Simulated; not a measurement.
# Cu2Eu2O4, PBE: a self-consistent calculation at fixed positions

Program: an electronic-structure code (development build), plane waves with its own PAW datasets. The cell is strained, with displaced atoms. It was generated, and needn't be a real material.

## Input

Lengths are in Å, energies in eV and positions fractional. Keys for the starting density, mixing and convergence are left out.

```yaml
crystal:
  lattice:
    - [5.322792, 3.295446, 0.010452]
    - [-1.720814, 3.202867, 0.007609]
    - [-0.024497, -2.135616, 5.625656]
  atoms:
    - { symbol: Cu, position: [0.012631, 0.019864, 0.999207] }
    - { symbol: Cu, position: [0.489266, 0.494803, 0.005542] }
    - { symbol: Eu, position: [0.247334, 0.7468, 0.499798] }
    - { symbol: Eu, position: [0.752103, 0.261997, 0.507136] }
    - { symbol: O, position: [0.054943, 0.165933, 0.335559] }
    - { symbol: O, position: [0.559223, 0.640043, 0.314512] }
    - { symbol: O, position: [0.457253, 0.333558, 0.677756] }
    - { symbol: O, position: [0.940359, 0.839885, 0.678383] }
kpoints:
  mp_grid: { grid: [3, 5, 3], shift: [0.5, 0.0, 0.0] }
magnetization:
  spin_polarized: false
scf:
  occupations: { method: fermi_dirac }
  lower_state_search: "off"
hamiltonian:
  pseudopotentials: { kind: paw }
  xc: pbe
basis:
  ecutwfc: 420
```

## Result

- Free energy: -33047.2922 eV per cell, -4130.9115 eV per atom (its zero depends on the PAW datasets)
- Energy extrapolated to zero smearing: -33046.5793 eV per cell
- Valence electrons: 96
- k-points at the start of the run: 23
- Spin: not polarised

Electrons near each atom are the smooth valence density's integral over a sphere (radii in Å: Cu 1.40, Eu 1.40, O 0.95). The spheres may overlap, only waves up to 11 Å⁻¹ are summed, and the values aren't ionic charges.

| Atom | Electrons |
|---|---|
| Cu 1 | 18.88 |
| Cu 2 | 19.16 |
| Eu 3 | 14.85 |
| Eu 4 | 14.94 |
| O 5 | 5.71 |
| O 6 | 5.74 |
| O 7 | 5.70 |
| O 8 | 5.73 |

Long-wave Fourier components of the smooth valence density, as its integral over the cell times exp(-iG·r), in electrons:

| h k l | d, Å | Re | Im |
|---|---|---|---|
| 1 0 0 | 6.148 | 0.26 | -1.87 |
| 0 0 1 | 5.631 | -3.14 | 0.21 |
| 1 0 -1 | 4.580 | -0.03 | -3.29 |
| 1 0 1 | 3.826 | -1.66 | -1.67 |
| 0 1 0 | 3.458 | -1.62 | -2.95 |
| 0 1 -1 | 3.450 | 0.43 | -3.19 |
| 1 1 -1 | 3.165 | 23.4 | -0.66 |
| 2 0 0 | 3.074 | 23.6 | -0.97 |
| 1 1 0 | 3.018 | 52.3 | -1.92 |
| 1 -1 0 | 3.010 | 24.0 | -0.14 |
| 2 0 -1 | 2.927 | 50.9 | 0.46 |
| 1 -1 1 | 2.873 | 50.2 | 0.63 |
| 0 0 2 | 2.816 | 36.2 | -1.50 |
| 1 0 -2 | 2.753 | -0.05 | -4.67 |

This state isn't known to be the ground state.
